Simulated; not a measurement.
# I4Cu2Hg, PBE: a self-consistent calculation at fixed positions

Program: an electronic-structure code (development build), plane waves with its own PAW datasets. The cell is strained, with displaced atoms. It was generated, and needn't be a real material.

## Input

Lengths are in Å, energies in eV and positions fractional. Keys for the starting density, mixing and convergence are left out.

```yaml
crystal:
  lattice:
    - [0.074923, 5.779888, 0.05101]
    - [5.86009, 0.074923, 0.05117]
    - [2.916089, 2.876149, -5.891506]
  atoms:
    - { symbol: I, position: [0.409199, 0.423014, 0.718886] }
    - { symbol: I, position: [0.617302, 0.159247, 0.260768] }
    - { symbol: I, position: [0.864278, 0.855452, 0.746728] }
    - { symbol: I, position: [0.111372, 0.625684, 0.228463] }
    - { symbol: Cu, position: [0.741151, 0.254988, 0.471668], spin: 1, spin_axis: [-0.82557, 0.55088, -0.12229] }
    - { symbol: Cu, position: [0.320894, 0.763919, 0.447483], spin: 1, spin_axis: [0.81456, 0.53683, -0.21978] }
    - { symbol: Hg, position: [0.035474, 0.996436, 0.004703] }
kpoints:
  mp_grid: { grid: [4, 4, 3], shift: [0.5, 0.5, 0.0] }
magnetization:
  noncollinear: true
  spin_orbit: false
scf:
  occupations: { method: cold, width: 0.1113 }
hamiltonian:
  pseudopotentials: { kind: paw }
  xc: pbe
basis:
  ecutwfc: 420
```

## Result

- Free energy: -57114.0074 eV per cell, -8159.1439 eV per atom (its zero depends on the PAW datasets)
- Energy extrapolated to zero smearing: -57114.0074 eV per cell
- Valence electrons: 126
- k-points at the start of the run: 24
- Spin: spinor wavefunctions, with every site's spin moment under 0.01 μB

Electrons near each atom are the smooth valence density's integral over a sphere (radii in Å: I 1.40, Cu 1.40, Hg 1.40). The spheres may overlap, only waves up to 11 Å⁻¹ are summed, and the values aren't ionic charges.

| Atom | Electrons |
|---|---|
| I 1 | 15.22 |
| I 2 | 15.39 |
| I 3 | 15.12 |
| I 4 | 15.44 |
| Cu 5 | 18.97 |
| Cu 6 | 18.66 |
| Hg 7 | 18.91 |

Long-wave Fourier components of the smooth valence density, as the integral over the cell of the density times exp(-iG·r), in electrons:

| h k l | d, Å | Re | Im |
|---|---|---|---|
| 0 0 1 | 5.941 | -18.7 | -9.37 |
| 0 1 0 | 5.290 | 11.7 | 3.05 |
| 1 0 0 | 5.231 | 5.74 | 1.37 |
| 0 1 1 | 5.219 | 12.2 | 2.06 |
| 1 0 1 | 5.162 | 23.7 | -6.98 |
| 1 1 1 | 4.167 | -16.8 | -2.40 |
| 1 -1 0 | 4.062 | -16.2 | -3.38 |
| 1 1 0 | 3.451 | 46.7 | 33.1 |
| 1 1 2 | 3.373 | 44.2 | -38.7 |
| 1 -1 -1 | 3.354 | 41.3 | -57.4 |
| 1 -1 1 | 3.353 | 35.7 | 43.1 |
| 0 1 -1 | 3.308 | 15.8 | 5.21 |
| 1 0 -1 | 3.293 | 27.2 | -5.24 |
| 0 1 2 | 3.256 | 15.3 | 1.85 |

This state isn't known to be the ground state.
